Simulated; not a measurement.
# Bi2Mg2Ba, r2SCAN: a self-consistent calculation at fixed positions

Program: an electronic-structure code (development build), plane waves with its own PAW datasets. The cell is a slab in vacuum. It was generated, and needn't be a real material.

## Input

Lengths are in Å, energies in eV and positions fractional. Keys for the starting density, mixing and convergence are left out.

```yaml
crystal:
  lattice:
    - [4.877652, 0.0, 0.0]
    - [0.101374, 8.254469, 0.0]
    - [0.0, 0.0, 19.79239575]
  atoms:
    - { symbol: Bi, position: [0.588267, 0.277368, 0.49128542] }
    - { symbol: Bi, position: [0.077336, 0.745224, 0.56857142] }
    - { symbol: Mg, position: [0.581862, 0.623231, 0.49794914] }
    - { symbol: Mg, position: [0.069667, 0.3788, 0.57054214] }
    - { symbol: Ba, position: [0.078095, 0.996314, 0.42945786] }
kpoints:
  mp_grid: { grid: [4, 2, 1], shift: [0.5, 0.0, 0.0] }
magnetization:
  spin_polarized: false
scf:
  occupations: { method: fermi_dirac, width: 0.0572 }
  lower_state_search: "off"
hamiltonian:
  pseudopotentials: { kind: paw }
  xc: r2scan
efield:
  axis: 3
  dipole_correction: true
basis:
  ecutwfc: 500
```

## Result

- Free energy: -34639.8416 eV per cell, -6927.9683 eV per atom (its zero depends on the PAW datasets)
- Energy extrapolated to zero smearing: -34639.8413 eV per cell
- Valence electrons: 60
- k-points at the start of the run: 4
- Spin: not polarised

Electrons near each atom are the smooth valence density's integral over a sphere (radii in Å: Bi 1.40, Mg 1.40, Ba 1.40). The spheres may overlap, only waves up to 11 Å⁻¹ are summed, and the values aren't ionic charges.

| Atom | Electrons |
|---|---|
| Bi 1 | 12.96 |
| Bi 2 | 12.89 |
| Mg 3 | 8.79 |
| Mg 4 | 8.69 |
| Ba 5 | 7.32 |

Long-wave Fourier components of the smooth valence density, as the integral over the cell of the density times exp(-iG·r), in electrons:

| h k l | d, Å | Re | Im |
|---|---|---|---|
| 0 0 1 | 19.792 | -55.8 | 5.43 |
| 0 0 2 | 9.896 | 44.5 | -9.51 |
| 0 1 0 | 8.255 | -7.98 | 0.49 |
| 0 1 1 | 7.619 | 4.35 | -5.88 |
| 0 1 -1 | 7.619 | 11.7 | 6.20 |
| 0 0 3 | 6.598 | -29.8 | 11.3 |
| 0 1 2 | 6.339 | -1.81 | 8.58 |
| 0 1 -2 | 6.339 | -14.5 | -12.2 |
| 0 1 3 | 5.154 | 0.62 | -8.26 |
| 0 1 -3 | 5.154 | 15.4 | 15.7 |
| 0 0 4 | 4.948 | 15.4 | -10.5 |
| 1 0 0 | 4.877 | 5.95 | -1.54 |
| 1 0 1 | 4.736 | -0.88 | 6.16 |
| 1 0 -1 | 4.736 | -6.62 | -5.28 |

This state isn't known to be the ground state.
